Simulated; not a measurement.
# N2Sm4S3, PBE: a self-consistent calculation at fixed positions

Program: an electronic-structure code (development build), plane waves with its own PAW datasets. The cell is strained, with displaced atoms. It was generated, and needn't be a real material.

## Input

Lengths are in Å, energies in eV and positions fractional. Keys for the starting density, mixing and convergence are left out.

```yaml
crystal:
  lattice:
    - [0.021461, 3.97354, -0.123668]
    - [6.565045, -1.950651, 0.072238]
    - [0.159131, 2.234065, -8.016591]
  atoms:
    - { symbol: "N", position: [0.281666, 0.939817, 0.365547] }
    - { symbol: "N", position: [0.69077, 0.085542, 0.653491] }
    - { symbol: Sm, position: [0.334711, 0.747127, 0.142402] }
    - { symbol: Sm, position: [0.699867, 0.256139, 0.86406] }
    - { symbol: S, position: [0.418082, 0.565073, 0.777516] }
    - { symbol: S, position: [0.626294, 0.455689, 0.225012] }
    - { symbol: S, position: [0.98406, 0.961914, 0.026581] }
    - { symbol: Sm, position: [0.091948, 0.851923, 0.649031] }
    - { symbol: Sm, position: [0.930214, 0.150925, 0.341012] }
kpoints:
  mp_grid: { grid: [5, 3, 3], shift: [0.5, 0.0, 0.5] }
magnetization:
  spin_polarized: false
scf:
  occupations: { method: fermi_dirac }
  lower_state_search: "off"
hamiltonian:
  pseudopotentials: { kind: paw }
  xc: pbe
basis:
  ecutwfc: 420
```

## Result

- Free energy: -36449.8345 eV per cell, -4049.9816 eV per atom (its zero depends on the PAW datasets)
- Energy extrapolated to zero smearing: -36448.3289 eV per cell
- Valence electrons: 92
- k-points at the start of the run: 23
- Spin: not polarised

Electrons near each atom are the smooth valence density's integral over a sphere (radii in Å: N 1.02, Sm 1.40, S 1.32). The spheres may overlap, only waves up to 11 Å⁻¹ are summed, and the values aren't ionic charges.

| Atom | Electrons |
|---|---|
| N 1 | 4.80 |
| N 2 | 4.81 |
| Sm 3 | 13.87 |
| Sm 4 | 13.86 |
| S 5 | 5.32 |
| S 6 | 5.33 |
| S 7 | 5.49 |
| Sm 8 | 13.69 |
| Sm 9 | 13.69 |

Long-wave Fourier components of the smooth valence density, as its integral over the cell times exp(-iG·r), in electrons:

| h k l | d, Å | Re | Im |
|---|---|---|---|
| 0 0 1 | 7.944 | 3.26 | -1.45 |
| 0 1 0 | 6.575 | 19.2 | 1.06 |
| 0 1 1 | 5.107 | -8.01 | -0.17 |
| 0 1 -1 | 5.024 | -13.7 | 1.44 |
| 0 0 2 | 3.972 | -17.3 | -1.29 |
| 1 0 1 | 3.759 | -19.6 | 1.78 |
| 1 -1 1 | 3.731 | 7.19 | -0.65 |
| 1 0 0 | 3.651 | 4.98 | 0.66 |
| 1 -1 0 | 3.640 | -13.7 | -0.07 |
| 0 1 2 | 3.425 | 33.2 | -0.15 |
| 0 1 -2 | 3.375 | -26.5 | 2.27 |
| 0 2 0 | 3.287 | -12.4 | 0.58 |
| 1 0 2 | 3.191 | -13.2 | 0.52 |
| 1 -1 2 | 3.164 | -2.53 | -2.20 |

This state isn't known to be the ground state.
